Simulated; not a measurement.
# NaBeH3, a composed functional: a self-consistent calculation at fixed positions

Program: an electronic-structure code (development build), plane waves with its own PAW datasets. The cell is disordered. It was generated, and needn't be a real material.

## Input

Lengths are in Å, energies in eV and positions fractional. Keys for the starting density, mixing and convergence are left out.

```yaml
crystal:
  lattice:
    - [3.332016, 0.127509, -0.506824]
    - [-0.132397, 2.879765, 0.987662]
    - [-0.213892, -0.192991, 3.837886]
  atoms:
    - { symbol: Na, position: [0.362544, 0.637894, 0.846118] }
    - { symbol: Be, position: [0.940782, 0.219756, 0.335093] }
    - { symbol: H, position: [0.70409, 0.218468, 0.6837] }
    - { symbol: H, position: [0.490086, 0.182742, 0.412166] }
    - { symbol: H, position: [0.288012, 0.007723, 0.203159] }
kpoints:
  mp_grid: { grid: [6, 6, 5], shift: [0.0, 0.5, 0.5] }
magnetization:
  spin_polarized: false
scf:
  occupations: { method: fermi_dirac }
  lower_state_search: "off"
hamiltonian:
  pseudopotentials: { kind: paw }
  xc: { exchange: { pbe: 0.39, rpbe: 0.61 }, correlation: lda }
basis:
  ecutwfc: 420
```

## Result

- Free energy: -1641.3897 eV per cell, -328.2779 eV per atom (its zero depends on the PAW datasets)
- Energy extrapolated to zero smearing: -1641.3744 eV per cell
- Valence electrons: 14
- k-points at the start of the run: 90
- Spin: not polarised

Electrons near each atom are the smooth valence density's integral over a sphere (radii in Å: Na 1.40, Be 1.31, H 0.66). The spheres may overlap, only waves up to 11 Å⁻¹ are summed, and the values aren't ionic charges.

| Atom | Electrons |
|---|---|
| Na 1 | 8.64 |
| Be 2 | 1.93 |
| H 3 | 0.69 |
| H 4 | 0.71 |
| H 5 | 0.69 |

Long-wave Fourier components of the smooth valence density, as its integral over the cell times exp(-iG·r), in electrons:

| h k l | d, Å | Re | Im |
|---|---|---|---|
| 0 0 1 | 3.623 | 2.95 | 4.68 |
| 1 0 0 | 3.300 | -4.85 | -5.02 |
| 0 1 0 | 2.927 | -3.12 | 3.23 |
| 1 0 -1 | 2.725 | -4.88 | 0.25 |
| 0 1 1 | 2.659 | -6.36 | -0.40 |
| 1 -1 -1 | 2.235 | 5.22 | 4.48 |
| 1 0 1 | 2.228 | 0.90 | -5.81 |
| 1 1 0 | 2.192 | 5.83 | 0.12 |
| 1 -1 0 | 2.188 | -1.73 | 4.67 |
| 0 1 -1 | 2.023 | 1.20 | 6.23 |
| 1 1 1 | 1.938 | 2.53 | 4.36 |
| 1 1 -1 | 1.818 | 3.08 | -5.07 |
| 0 0 2 | 1.811 | -2.20 | 4.42 |
| 0 1 2 | 1.772 | -2.67 | -4.25 |

This state isn't known to be the ground state.
